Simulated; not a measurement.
# Fe4C4O12, PBE +U: a self-consistent calculation at fixed positions

Program: an electronic-structure code (development build), plane waves with its own PAW datasets. The cell matches entry 9015324 of the Crystallography Open Database, at 1.000 times its volume per atom.

## Input

Lengths are in Å, energies in eV and positions fractional. Keys for the starting density, mixing and convergence are left out.

```yaml
crystal:
  lattice:
    - [0.0, 2.69307943, 10.11319953]
    - [4.66455326, 0.0, 0.0]
    - [0.0, -2.69307943, 5.05659977]
  atoms:
    - { symbol: Fe, position: [0.0, 0.0, 0.0] }
    - { symbol: Fe, position: [0.5, 0.5, 0.0] }
    - { symbol: Fe, position: [0.0, 0.5, 0.5] }
    - { symbol: Fe, position: [0.5, 0.0, 0.5] }
    - { symbol: C, position: [0.25, 0.0, 0.25] }
    - { symbol: C, position: [0.75, 0.5, 0.25] }
    - { symbol: C, position: [0.25, 0.5, 0.75] }
    - { symbol: C, position: [0.75, 0.0, 0.75] }
    - { symbol: O, position: [0.25, 0.273, 0.25] }
    - { symbol: O, position: [0.75, 0.773, 0.25] }
    - { symbol: O, position: [0.3865, 0.8635, 0.977] }
    - { symbol: O, position: [0.8865, 0.3635, 0.977] }
    - { symbol: O, position: [0.1135, 0.8635, 0.523] }
    - { symbol: O, position: [0.6135, 0.3635, 0.523] }
    - { symbol: O, position: [0.25, 0.227, 0.75] }
    - { symbol: O, position: [0.75, 0.727, 0.75] }
    - { symbol: O, position: [0.1135, 0.6365, 0.023] }
    - { symbol: O, position: [0.6135, 0.1365, 0.023] }
    - { symbol: O, position: [0.3865, 0.6365, 0.477] }
    - { symbol: O, position: [0.8865, 0.1365, 0.477] }
kpoints:
  mp_grid: { grid: [3, 4, 5], shift: [0.5, 0.5, 0.5] }
magnetization:
  spin_polarized: true
scf:
  occupations: { method: fermi_dirac, width: 0.0118 }
hamiltonian:
  pseudopotentials: { kind: paw }
  xc: pbe
  hubbard:
    projectors: all-electron-ortho-atomic
    sites: [{ species: Fe, l: d, u_eff: 1.93 }]
total_charge: 1
basis:
  ecutwfc: 420
```

## Result

- Free energy: -25735.9975 eV per cell, -1286.7999 eV per atom (its zero depends on the PAW datasets)
- Energy extrapolated to zero smearing: -25735.9949 eV per cell
- Valence electrons: 151
- k-points at the start of the run: 30 (the crystal's symmetry wasn't imposed)
- Spin: collinear
- Total spin moment of the cell: about 0.0 μB

Electrons near each atom are the smooth valence density's integral over a sphere (radii in Å: Fe 1.40, C 1.06, O 0.95). The spheres may overlap, only waves up to 11 Å⁻¹ are summed, and the values aren't ionic charges. The spin moments are the program's own, from other spheres that don't overlap.

| Atom | Electrons | Spin moment, μB |
|---|---|---|
| Fe 1 | 15.21 | 3.61 |
| Fe 2 | 15.21 | -3.61 |
| Fe 3 | 15.21 | -3.61 |
| Fe 4 | 15.21 | 3.61 |
| C 5 | 6.09 | 0.00 |
| C 6 | 6.09 | 0.00 |
| C 7 | 6.09 | 0.00 |
| C 8 | 6.09 | 0.00 |
| O 9 | 5.99 | -0.06 |
| O 10 | 5.99 | 0.06 |
| O 11 | 6.00 | 0.00 |
| O 12 | 6.00 | 0.00 |
| O 13 | 6.00 | 0.00 |
| O 14 | 6.00 | 0.00 |
| O 15 | 5.99 | 0.06 |
| O 16 | 5.99 | -0.06 |
| O 17 | 6.00 | 0.00 |
| O 18 | 6.00 | 0.00 |
| O 19 | 6.00 | 0.00 |
| O 20 | 6.00 | 0.00 |

Long-wave Fourier components of the smooth valence density, as its integral over the cell times exp(-iG·r), in electrons:

| h k l | d, Å | Re | Im |
|---|---|---|---|
| 1 1 0 | 3.904 | -0.03 | 0.00 |
| 1 -1 0 | 3.904 | 0.03 | 0.00 |
| 1 1 1 | 3.566 | 25.5 | 0.00 |
| 1 -1 1 | 3.566 | 25.5 | 0.00 |
| 2 0 0 | 3.566 | 25.5 | 0.00 |
| 3 1 1 | 2.765 | 62.1 | 0.00 |
| 3 -1 1 | 2.765 | 62.1 | 0.00 |
| 2 0 2 | 2.765 | 62.2 | 0.00 |
| 4 0 2 | 2.528 | -13.1 | 0.00 |
| 3 1 2 | 2.426 | -0.26 | 0.00 |
| 3 -1 2 | 2.426 | 0.27 | 0.00 |
| 0 2 0 | 2.332 | 25.8 | 0.00 |
| 1 1 -1 | 2.332 | 25.7 | 0.00 |
| 1 -1 -1 | 2.332 | 25.7 | 0.00 |

This state isn't known to be the ground state.
